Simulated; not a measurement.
# Ba3Cd2Sb4, a composed functional: a self-consistent calculation at fixed positions

Program: an electronic-structure code (development build), plane waves with its own PAW datasets. The cell is strained, with displaced atoms. It was generated, and needn't be a real material.

## Input

Lengths are in Å, energies in eV and positions fractional. Keys for the starting density, mixing and convergence are left out.

```yaml
crystal:
  lattice:
    - [0.070953, 4.836392, -0.008299]
    - [8.746474, -2.288205, 0.082687]
    - [2.798129, 0.054473, -6.993427]
  atoms:
    - { symbol: Ba, position: [0.132891, 0.275892, 0.415493] }
    - { symbol: Ba, position: [0.849852, 0.717913, 0.590357] }
    - { symbol: Ba, position: [0.990891, 0.996614, 0.993408] }
    - { symbol: Cd, position: [0.322254, 0.671788, 0.962206] }
    - { symbol: Cd, position: [0.664002, 0.335718, 0.029935] }
    - { symbol: Sb, position: [0.225053, 0.422172, 0.806005] }
    - { symbol: Sb, position: [0.779838, 0.587937, 0.177982] }
    - { symbol: Sb, position: [0.521349, 0.995696, 0.681559] }
    - { symbol: Sb, position: [0.526233, 0.999984, 0.323223] }
kpoints:
  mp_grid: { grid: [4, 3, 3], shift: [0.0, 0.5, 0.0] }
magnetization:
  spin_polarized: false
scf:
  occupations: { method: fermi_dirac }
  lower_state_search: "off"
hamiltonian:
  pseudopotentials: { kind: paw }
  xc: { exchange: rpbe, correlation: vwn5 }
basis:
  ecutwfc: 420
```

## Result

- Free energy: -60920.9058 eV per cell, -6768.9895 eV per atom (its zero depends on the PAW datasets)
- Energy extrapolated to zero smearing: -60920.8909 eV per cell
- Valence electrons: 130
- k-points at the start of the run: 19
- Spin: not polarised

Electrons near each atom are the smooth valence density's integral over a sphere (radii in Å: Ba 1.40, Cd 1.40, Sb 1.40). The spheres may overlap, only waves up to 11 Å⁻¹ are summed, and the values aren't ionic charges.

| Atom | Electrons |
|---|---|
| Ba 1 | 7.40 |
| Ba 2 | 7.41 |
| Ba 3 | 7.44 |
| Cd 4 | 18.84 |
| Cd 5 | 18.81 |
| Sb 6 | 13.29 |
| Sb 7 | 13.29 |
| Sb 8 | 13.34 |
| Sb 9 | 13.31 |

Long-wave Fourier components of the smooth valence density, as its integral over the cell times exp(-iG·r), in electrons:

| h k l | d, Å | Re | Im |
|---|---|---|---|
| 0 1 0 | 8.181 | -9.54 | 1.71 |
| 0 0 1 | 7.018 | 29.3 | 2.17 |
| 0 1 1 | 6.652 | -30.7 | 0.50 |
| 1 0 0 | 4.670 | -21.5 | 3.58 |
| 1 -1 0 | 4.604 | -18.9 | 3.28 |
| 0 1 -1 | 4.570 | -24.6 | 1.92 |
| 0 2 1 | 4.272 | -17.9 | 1.00 |
| 1 0 1 | 4.096 | 17.9 | -1.32 |
| 0 2 0 | 4.090 | 12.4 | 0.49 |
| 1 -1 -1 | 4.036 | 16.0 | -3.18 |
| 0 1 2 | 3.756 | -5.35 | 1.37 |
| 1 0 -1 | 3.709 | -25.3 | -0.40 |
| 1 -1 1 | 3.687 | -24.3 | -4.23 |
| 1 1 0 | 3.666 | -7.00 | 3.82 |

This state isn't known to be the ground state.
